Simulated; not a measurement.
# FeNb2S4, PBE +U with spin-orbit coupling: a self-consistent calculation at fixed positions

Program: an electronic-structure code (development build), plane waves with its own PAW datasets. The cell is a known structure type with other elements put in, at an estimated volume. It was generated, and needn't be a real material.

## Input

Lengths are in Å, energies in eV and positions fractional. Keys for the starting density, mixing and convergence are left out.

```yaml
crystal:
  lattice:
    - [0.0, 3.421992, 0.0]
    - [5.927005, 0.0, 0.0]
    - [-2.953118, 1.710996, -5.947903]
  atoms:
    - { symbol: Fe, position: [0.0, 0.0, 0.0], spin: 4, spin_axis: [0.0, 1.0, 0.0] }
    - { symbol: Nb, position: [0.25, 0.75, 0.5], spin: 1, spin_axis: [0.0, 1.0, 0.0] }
    - { symbol: Nb, position: [0.75, 0.25, 0.5], spin: 1, spin_axis: [0.0, 1.0, 0.0] }
    - { symbol: S, position: [0.375, 0.95833, 0.25] }
    - { symbol: S, position: [0.625, 0.04167, 0.75] }
    - { symbol: S, position: [0.875, 0.45833, 0.25] }
    - { symbol: S, position: [0.125, 0.54167, 0.75] }
kpoints:
  mp_grid: { grid: [6, 4, 3], shift: [0.0, 0.5, 0.5] }
magnetization:
  noncollinear: true
  spin_orbit: true
scf:
  occupations: { method: fermi_dirac, width: 0.0558 }
hamiltonian:
  pseudopotentials: { kind: paw_fr }
  xc: pbe
  hubbard:
    projectors: all-electron-ortho-atomic
    sites: [{ species: Fe, l: d, u_eff: 2.7 }]
basis:
  ecutwfc: 420
```

## Result

- Free energy: -17200.0063 eV per cell, -2457.1438 eV per atom (its zero depends on the PAW datasets)
- Energy extrapolated to zero smearing: -17199.9868 eV per cell
- Valence electrons: 66
- k-points at the start of the run: 36
- Spin: spinor wavefunctions
- Total spin moment of the cell: about (2.4, 0.0, 1.9) μB

Electrons near each atom are the smooth valence density's integral over a sphere (radii in Å: Fe 1.40, Nb 1.40, S 1.32). The spheres may overlap, only waves up to 11 Å⁻¹ are summed, and the values aren't ionic charges. The spin moments are the program's own, under a smooth weight round each atom that overlaps its neighbours', so an atom can show some of a neighbour's spin and they needn't add up to the total.

| Atom | Electrons | Spin moment (x, y, z), μB |
|---|---|---|
| Fe 1 | 15.46 | 2.27, 0.01, 1.82 |
| Nb 2 | 11.53 | -0.04, 0.00, -0.04 |
| Nb 3 | 11.53 | -0.04, 0.00, -0.04 |
| S 4 | 5.62 | 0.04, 0.00, 0.03 |
| S 5 | 5.62 | 0.04, 0.00, 0.03 |
| S 6 | 5.53 | 0.02, 0.00, 0.01 |
| S 7 | 5.53 | 0.02, 0.00, 0.01 |

Eigenvalues of the Hubbard occupation matrices (spin and orbital together):

- Fe 1 3d: 0.05 0.15 0.20 0.40 0.95 0.96 0.97 0.97 0.98 0.99

Long-wave Fourier components of the smooth valence density, as the integral over the cell of the density times exp(-iG·r), in electrons:

| h k l | d, Å | Re | Im |
|---|---|---|---|
| 0 0 1 | 5.948 | -6.99 | 0.00 |
| 0 1 0 | 5.309 | 14.0 | 0.00 |
| 0 1 -1 | 5.301 | 14.1 | 0.00 |
| 0 1 1 | 3.298 | 11.8 | 0.00 |
| 0 1 -2 | 3.293 | 11.9 | 0.00 |
| 1 0 0 | 3.289 | 11.9 | 0.00 |
| 1 0 1 | 3.289 | 11.9 | 0.00 |
| 0 0 2 | 2.974 | 14.3 | 0.00 |
| 1 1 0 | 2.963 | 19.5 | 0.00 |
| 1 -1 1 | 2.963 | 19.5 | 0.00 |
| 0 2 -1 | 2.963 | 19.5 | 0.00 |
| 0 2 0 | 2.654 | 6.07 | 0.00 |
| 1 1 1 | 2.653 | -8.23 | 0.00 |
| 1 -1 0 | 2.653 | -8.23 | 0.00 |

This state isn't known to be the ground state.
